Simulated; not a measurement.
# SiSGeF6, PBE: a self-consistent calculation at fixed positions

Program: an electronic-structure code (development build), plane waves with its own PAW datasets. The system is an isolated atom, molecule or cluster in a periodic box.

## Input

Lengths are in Å, energies in eV and positions fractional. Keys for the starting density, mixing and convergence are left out.

```yaml
crystal:
  lattice:
    - [17.500807, 0.0, 0.0]
    - [0.0, 14.33352, 0.0]
    - [0.0, 0.0, 16.378437]
  atoms:
    - { symbol: Si, position: [0.416019816, 0.495537169, 0.553858782] }
    - { symbol: S, position: [0.486504137, 0.402875564, 0.486489832] }
    - { symbol: Ge, position: [0.578083941, 0.510152258, 0.447878454] }
    - { symbol: F, position: [0.329963341, 0.446978974, 0.565889758] }
    - { symbol: F, position: [0.407247275, 0.596418309, 0.503933929] }
    - { symbol: F, position: [0.455758352, 0.515114907, 0.64742516] }
    - { symbol: F, position: [0.581098022, 0.597124436, 0.523451348] }
    - { symbol: F, position: [0.670036659, 0.45568502, 0.444828028] }
    - { symbol: F, position: [0.554798055, 0.555404665, 0.35257484] }
kpoints:
  mp_grid: { grid: [1, 1, 1], shift: [0.0, 0.0, 0.0] }
magnetization:
  spin_polarized: false
scf:
  occupations: { method: fixed }
  lower_state_search: "off"
hamiltonian:
  pseudopotentials: { kind: paw }
  xc: pbe
basis:
  ecutwfc: 420
```

## Result

- Free energy: -10686.9861 eV per cell, -1187.4429 eV per atom (its zero depends on the PAW datasets)
- Valence electrons: 66
- k-points at the start of the run: 1
- Spin: not polarised

Electrons near each atom are the smooth valence density's integral over a sphere (radii in Å: Si 1.40, S 1.32, Ge 1.40, F 0.96). The spheres may overlap, only waves up to 11 Å⁻¹ are summed, and the values aren't ionic charges.

| Atom | Electrons |
|---|---|
| Si 1 | 5.66 |
| S 2 | 5.36 |
| Ge 3 | 14.22 |
| F 4 | 6.72 |
| F 5 | 6.73 |
| F 6 | 6.70 |
| F 7 | 6.69 |
| F 8 | 6.66 |
| F 9 | 6.70 |

Long-wave Fourier components of the smooth valence density, as its integral over the cell times exp(-iG·r), in electrons:

| h k l | d, Å | Re | Im |
|---|---|---|---|
| 1 0 0 | 17.501 | -53.0 | 4.09 |
| 0 0 1 | 16.378 | -57.3 | -1.98 |
| 0 1 0 | 14.334 | -60.0 | 4.31 |
| 1 0 1 | 11.958 | 55.5 | -1.90 |
| 1 0 -1 | 11.958 | 35.4 | -5.67 |
| 1 1 0 | 11.089 | 46.6 | -9.31 |
| 1 -1 0 | 11.089 | 49.4 | 0.93 |
| 0 1 1 | 10.786 | 52.8 | -1.50 |
| 0 1 -1 | 10.786 | 50.8 | -5.19 |
| 1 1 1 | 9.182 | -50.3 | 5.60 |
| 1 1 -1 | 9.182 | -29.4 | 10.4 |
| 1 -1 1 | 9.182 | -50.8 | -1.15 |
| 1 -1 -1 | 9.182 | -33.1 | 0.88 |
| 2 0 0 | 8.750 | 24.2 | -7.38 |

This state isn't known to be the ground state.
